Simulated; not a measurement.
# Cd4As3Ba, r2SCAN: a self-consistent calculation at fixed positions

Program: an electronic-structure code (development build), plane waves with its own PAW datasets. The cell is a known structure type with other elements put in, then strained and with its atoms displaced. It was generated, and needn't be a real material.

## Input

Lengths are in Å, energies in eV and positions fractional. Keys for the starting density, mixing and convergence are left out.

```yaml
crystal:
  lattice:
    - [2.147052, 3.83646, -0.012819]
    - [-2.130843, 3.827102, -0.02644]
    - [0.031062, -2.615199, 11.725479]
  atoms:
    - { symbol: Cd, position: [0.054448, 0.11204, 0.276907] }
    - { symbol: Cd, position: [0.925212, 0.86346, 0.728509] }
    - { symbol: Cd, position: [0.29174, 0.300772, 0.898308] }
    - { symbol: Cd, position: [0.705886, 0.685236, 0.089964] }
    - { symbol: As, position: [0.236639, 0.226226, 0.683282] }
    - { symbol: As, position: [0.789364, 0.744795, 0.312257] }
    - { symbol: As, position: [0.971269, 0.00568, 0.987516] }
    - { symbol: Ba, position: [0.497612, 0.522565, 0.508842] }
kpoints:
  mp_grid: { grid: [5, 5, 2], shift: [0.5, 0.0, 0.0] }
magnetization:
  spin_polarized: false
scf:
  occupations: { method: fermi_dirac, width: 0.0525 }
  lower_state_search: "off"
hamiltonian:
  pseudopotentials: { kind: paw }
  xc: r2scan
basis:
  ecutwfc: 500
```

## Result

- Free energy: -53633.2981 eV per cell, -6704.1623 eV per atom (its zero depends on the PAW datasets)
- Energy extrapolated to zero smearing: -53633.2837 eV per cell
- Valence electrons: 135
- k-points at the start of the run: 26
- Spin: not polarised

Electrons near each atom are the smooth valence density's integral over a sphere (radii in Å: Cd 1.40, As 1.40, Ba 1.40). The spheres may overlap, only waves up to 11 Å⁻¹ are summed, and the values aren't ionic charges.

| Atom | Electrons |
|---|---|
| Cd 1 | 18.91 |
| Cd 2 | 18.93 |
| Cd 3 | 18.85 |
| Cd 4 | 18.76 |
| As 5 | 14.42 |
| As 6 | 14.35 |
| As 7 | 14.18 |
| Ba 8 | 7.43 |

Long-wave Fourier components of the smooth valence density, as its integral over the cell times exp(-iG·r), in electrons:

| h k l | d, Å | Re | Im |
|---|---|---|---|
| 0 0 1 | 11.712 | 19.9 | 2.77 |
| 0 0 2 | 5.856 | -19.2 | 2.86 |
| 0 0 3 | 3.904 | 34.9 | 3.03 |
| 1 1 -1 | 3.813 | 26.8 | 5.11 |
| 1 1 0 | 3.736 | -19.6 | 1.18 |
| 1 0 0 | 3.721 | 30.1 | 3.39 |
| 0 1 0 | 3.703 | 18.8 | 1.56 |
| 1 0 -1 | 3.660 | -21.6 | 4.90 |
| 0 1 -1 | 3.655 | -12.6 | -1.86 |
| 1 1 -2 | 3.525 | 23.4 | -4.00 |
| 1 0 1 | 3.443 | 27.4 | 1.11 |
| 0 1 1 | 3.419 | 18.1 | 0.86 |
| 1 1 1 | 3.349 | -37.2 | -2.55 |
| 0 1 -2 | 3.308 | -32.6 | -2.96 |

This state isn't known to be the ground state.
